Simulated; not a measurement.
# F4S4Hg6, PBE: a self-consistent calculation at fixed positions

Program: an electronic-structure code (development build), plane waves with its own PAW datasets. The cell is a slab in vacuum. It was generated, and needn't be a real material.

## Input

Lengths are in Å, energies in eV and positions fractional. Keys for the starting density, mixing and convergence are left out.

```yaml
crystal:
  lattice:
    - [7.110736, 0.0, 0.0]
    - [-0.010355, 11.940316, 0.0]
    - [0.0, 0.0, 17.50513273]
  atoms:
    - { symbol: F, position: [0.20325, 0.638628, 0.57177552] }
    - { symbol: F, position: [0.195429, 0.178777, 0.52640552] }
    - { symbol: F, position: [0.541855, 0.355492, 0.42822448] }
    - { symbol: F, position: [0.647976, 0.893935, 0.44551564] }
    - { symbol: S, position: [0.701411, 0.139047, 0.57021457] }
    - { symbol: S, position: [0.04278, 0.433075, 0.42857292] }
    - { symbol: S, position: [0.707036, 0.607055, 0.52377596] }
    - { symbol: S, position: [0.140927, 0.894541, 0.44433375] }
    - { symbol: Hg, position: [0.508424, 0.10023, 0.45886368] }
    - { symbol: Hg, position: [0.291621, 0.431413, 0.52786604] }
    - { symbol: Hg, position: [0.951339, 0.016554, 0.52234911] }
    - { symbol: Hg, position: [0.51049, 0.764128, 0.55859221] }
    - { symbol: Hg, position: [0.854234, 0.308691, 0.50923377] }
    - { symbol: Hg, position: [0.949826, 0.730414, 0.47929329] }
kpoints:
  mp_grid: { grid: [3, 2, 1], shift: [0.0, 0.0, 0.0] }
magnetization:
  spin_polarized: false
scf:
  occupations: { method: fermi_dirac }
hamiltonian:
  pseudopotentials: { kind: paw }
  xc: pbe
basis:
  ecutwfc: 420
efield:
  axis: 3
  dipole_correction: true
  amplitude: 0.031
```

## Result

- Free energy: -89715.9774 eV per cell, -6408.2841 eV per atom (its zero depends on the PAW datasets)
- Energy extrapolated to zero smearing: -89715.9511 eV per cell
- Valence electrons: 172
- k-points at the start of the run: 4
- Spin: not polarised

Electrons near each atom are the smooth valence density's integral over a sphere (radii in Å: F 0.96, S 1.32, Hg 1.40). The spheres may overlap, only waves up to 11 Å⁻¹ are summed, and the values aren't ionic charges.

| Atom | Electrons |
|---|---|
| F 1 | 6.57 |
| F 2 | 6.58 |
| F 3 | 6.55 |
| F 4 | 6.56 |
| S 5 | 5.24 |
| S 6 | 5.09 |
| S 7 | 5.17 |
| S 8 | 5.17 |
| Hg 9 | 18.31 |
| Hg 10 | 18.31 |
| Hg 11 | 18.53 |
| Hg 12 | 18.38 |
| Hg 13 | 18.46 |
| Hg 14 | 18.51 |

Long-wave Fourier components of the smooth valence density, as its integral over the cell times exp(-iG·r), in electrons:

| h k l | d, Å | Re | Im |
|---|---|---|---|
| 0 0 1 | 17.505 | -163 | 4.31 |
| 0 1 0 | 11.940 | 7.67 | -2.71 |
| 0 1 1 | 9.864 | -12.8 | -0.24 |
| 0 1 -1 | 9.864 | -2.29 | 6.94 |
| 0 0 2 | 8.753 | 139 | -8.05 |
| 1 0 0 | 7.111 | 3.74 | 8.90 |
| 0 1 2 | 7.059 | 16.0 | 1.94 |
| 0 1 -2 | 7.059 | -1.64 | -12.2 |
| 1 0 1 | 6.588 | -1.43 | -9.11 |
| 1 0 -1 | 6.588 | -9.04 | -8.50 |
| 1 -1 0 | 6.112 | -1.98 | 15.8 |
| 1 1 0 | 6.107 | -1.96 | 19.8 |
| 0 2 0 | 5.970 | -14.1 | 3.57 |
| 0 0 3 | 5.835 | -105 | 10.8 |

This state isn't known to be the ground state.
